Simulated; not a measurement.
# MoSe2Li, r2SCAN +U: a self-consistent calculation at fixed positions

Program: an electronic-structure code (development build), plane waves with its own PAW datasets. The cell is a known structure type with other elements put in, then strained and with its atoms displaced. It was generated, and needn't be a real material.

## Input

Lengths are in Å, energies in eV and positions fractional. Keys for the starting density, mixing and convergence are left out.

```yaml
crystal:
  lattice:
    - [1.698567, 3.044414, 0.055832]
    - [-1.806637, 3.106809, -0.010464]
    - [0.115481, 0.045626, 6.332915]
  atoms:
    - { symbol: Mo, position: [0.019954, 0.023292, 0.964708], spin: 2.0 }
    - { symbol: Se, position: [0.344999, 0.401801, 0.266274], spin: 0.0 }
    - { symbol: Se, position: [0.740216, 0.625932, 0.754952], spin: 0.0 }
    - { symbol: Li, position: [0.034755, 0.929969, 0.485982], spin: 0.0 }
kpoints:
  mp_grid: { grid: [6, 6, 3], shift: [0.5, 0.5, 0.5] }
magnetization:
  spin_polarized: true
scf:
  occupations: { method: cold, width: 0.2889 }
hamiltonian:
  pseudopotentials: { kind: paw }
  xc: r2scan
  hubbard:
    projectors: all-electron-ortho-atomic
    sites: [{ species: Mo, l: d, u_eff: 1.36 }]
    double_counting: amf
basis:
  ecutwfc: 500
```

## Result

- Free energy: -16131.0228 eV per cell, -4032.7557 eV per atom (its zero depends on the PAW datasets)
- Energy extrapolated to zero smearing: -16131.0334 eV per cell
- Valence electrons: 49
- k-points at the start of the run: 54
- Spin: collinear
- Total spin moment of the cell: about 1.1 μB

Electrons near each atom are the smooth valence density's integral over a sphere (radii in Å: Mo 1.40, Se 1.40, Li 1.40). The spheres may overlap, only waves up to 11 Å⁻¹ are summed, and the values aren't ionic charges. The spin moments are the program's own, from other spheres that don't overlap.

| Atom | Electrons | Spin moment, μB |
|---|---|---|
| Mo 1 | 12.68 | 0.63 |
| Se 2 | 15.20 | 0.06 |
| Se 3 | 15.51 | 0.01 |
| Li 4 | 3.22 | 0.01 |

Eigenvalues of the Hubbard occupation matrices (spin up; spin down):

- Mo 1 4d: 0.27 0.44 0.46 0.93 0.95; 0.23 0.25 0.39 0.43 0.84

Long-wave Fourier components of the smooth valence density, as its integral over the cell times exp(-iG·r), in electrons:

| h k l | d, Å | Re | Im |
|---|---|---|---|
| 0 0 1 | 6.329 | 8.11 | 2.41 |
| 0 0 2 | 3.164 | -13.2 | 6.92 |
| 0 1 0 | 3.091 | -7.37 | 1.16 |
| 1 1 0 | 3.074 | 1.83 | 1.13 |
| 1 0 0 | 2.997 | 2.67 | 0.51 |
| 0 1 -1 | 2.805 | 19.0 | -3.55 |
| 1 1 1 | 2.782 | 23.2 | -8.90 |
| 1 0 1 | 2.751 | -13.0 | 7.28 |
| 0 1 1 | 2.750 | -7.12 | 1.59 |
| 1 1 -1 | 2.748 | -13.7 | 1.77 |
| 1 0 -1 | 2.668 | 23.5 | -5.64 |
| 0 1 -2 | 2.240 | 18.2 | -1.96 |
| 1 1 2 | 2.222 | 11.1 | -0.83 |
| 1 0 2 | 2.220 | 12.7 | -1.01 |

This state isn't known to be the ground state.
